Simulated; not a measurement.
# O10Na2V4, PBE: a self-consistent calculation at fixed positions

Program: an electronic-structure code (development build), plane waves with its own PAW datasets. The cell matches entry 1521530 of the Crystallography Open Database, at 1.000 times its volume per atom.

## Input

Lengths are in Å, energies in eV and positions fractional. Keys for the starting density, mixing and convergence are left out.

```yaml
crystal:
  lattice:
    - [11.2966, 0.0, 0.0]
    - [0.0, 3.6145, 0.0]
    - [0.0, 0.0, 4.6841]
  atoms:
    - { symbol: O, position: [0.25, 0.25, 0.987], spin: 0.0 }
    - { symbol: O, position: [0.75, 0.75, 0.013], spin: 0.0 }
    - { symbol: O, position: [0.9259, 0.25, 0.014], spin: 0.0 }
    - { symbol: O, position: [0.5741, 0.25, 0.014], spin: 0.0 }
    - { symbol: O, position: [0.4259, 0.75, 0.986], spin: 0.0 }
    - { symbol: O, position: [0.0741, 0.75, 0.986], spin: 0.0 }
    - { symbol: Na, position: [0.75, 0.25, 0.36], spin: 0.0 }
    - { symbol: Na, position: [0.25, 0.75, 0.64], spin: 0.0 }
    - { symbol: V, position: [0.0983, 0.25, 0.1111], spin: 2.0 }
    - { symbol: V, position: [0.4017, 0.25, 0.1111], spin: -2.0 }
    - { symbol: V, position: [0.5983, 0.75, 0.8889], spin: 2.0 }
    - { symbol: V, position: [0.9017, 0.75, 0.8889], spin: -2.0 }
    - { symbol: O, position: [0.1116, 0.25, 0.458], spin: 0.0 }
    - { symbol: O, position: [0.3884, 0.25, 0.458], spin: 0.0 }
    - { symbol: O, position: [0.6116, 0.75, 0.542], spin: 0.0 }
    - { symbol: O, position: [0.8884, 0.75, 0.542], spin: 0.0 }
kpoints:
  mp_grid: { grid: [2, 5, 4], shift: [0.0, 0.5, 0.5] }
magnetization:
  spin_polarized: true
scf:
  occupations: { method: fermi_dirac }
hamiltonian:
  pseudopotentials: { kind: paw }
  xc: pbe
basis:
  ecutwfc: 420
```

## Result

- Free energy: -20309.6222 eV per cell, -1269.3514 eV per atom (its zero depends on the PAW datasets)
- Energy extrapolated to zero smearing: -20309.5803 eV per cell
- Valence electrons: 130
- k-points at the start of the run: 12
- Spin: collinear
- Total spin moment of the cell: about -1.7 μB

Electrons near each atom are the smooth valence density's integral over a sphere (radii in Å: O 0.95, Na 1.40, V 1.40). The spheres may overlap, only waves up to 11 Å⁻¹ are summed, and the values aren't ionic charges. The spin moments are the program's own, from other spheres that don't overlap.

| Atom | Electrons | Spin moment, μB |
|---|---|---|
| O 1 | 5.77 | 0.05 |
| O 2 | 5.77 | 0.05 |
| O 3 | 5.76 | -0.01 |
| O 4 | 5.76 | -0.01 |
| O 5 | 5.76 | -0.01 |
| O 6 | 5.76 | -0.01 |
| Na 7 | 8.31 | 0.00 |
| Na 8 | 8.31 | 0.00 |
| V 9 | 14.04 | -0.33 |
| V 10 | 14.04 | -0.33 |
| V 11 | 14.04 | -0.33 |
| V 12 | 14.04 | -0.33 |
| O 13 | 5.69 | 0.03 |
| O 14 | 5.69 | 0.03 |
| O 15 | 5.69 | 0.03 |
| O 16 | 5.69 | 0.03 |

Long-wave Fourier components of the smooth valence density, as its integral over the cell times exp(-iG·r), in electrons:

| h k l | d, Å | Re | Im |
|---|---|---|---|
| 2 0 0 | 5.648 | 4.42 | 0.00 |
| 0 0 1 | 4.684 | 33.3 | 0.00 |
| 1 0 1 | 4.327 | -5.17 | 0.00 |
| 1 0 -1 | 4.327 | 5.17 | 0.00 |
| 2 0 1 | 3.606 | 16.9 | 0.00 |
| 2 0 -1 | 3.606 | 16.9 | 0.00 |
| 1 1 0 | 3.443 | -20.1 | 0.00 |
| 1 -1 0 | 3.443 | 20.1 | 0.00 |
| 3 0 1 | 2.935 | -33.4 | 0.00 |
| 3 0 -1 | 2.935 | 33.4 | 0.00 |
| 0 1 1 | 2.862 | -36.0 | 0.00 |
| 0 1 -1 | 2.862 | 36.0 | 0.00 |
| 4 0 0 | 2.824 | -24.0 | 0.00 |
| 1 1 1 | 2.774 | -12.2 | 0.00 |

This state isn't known to be the ground state.
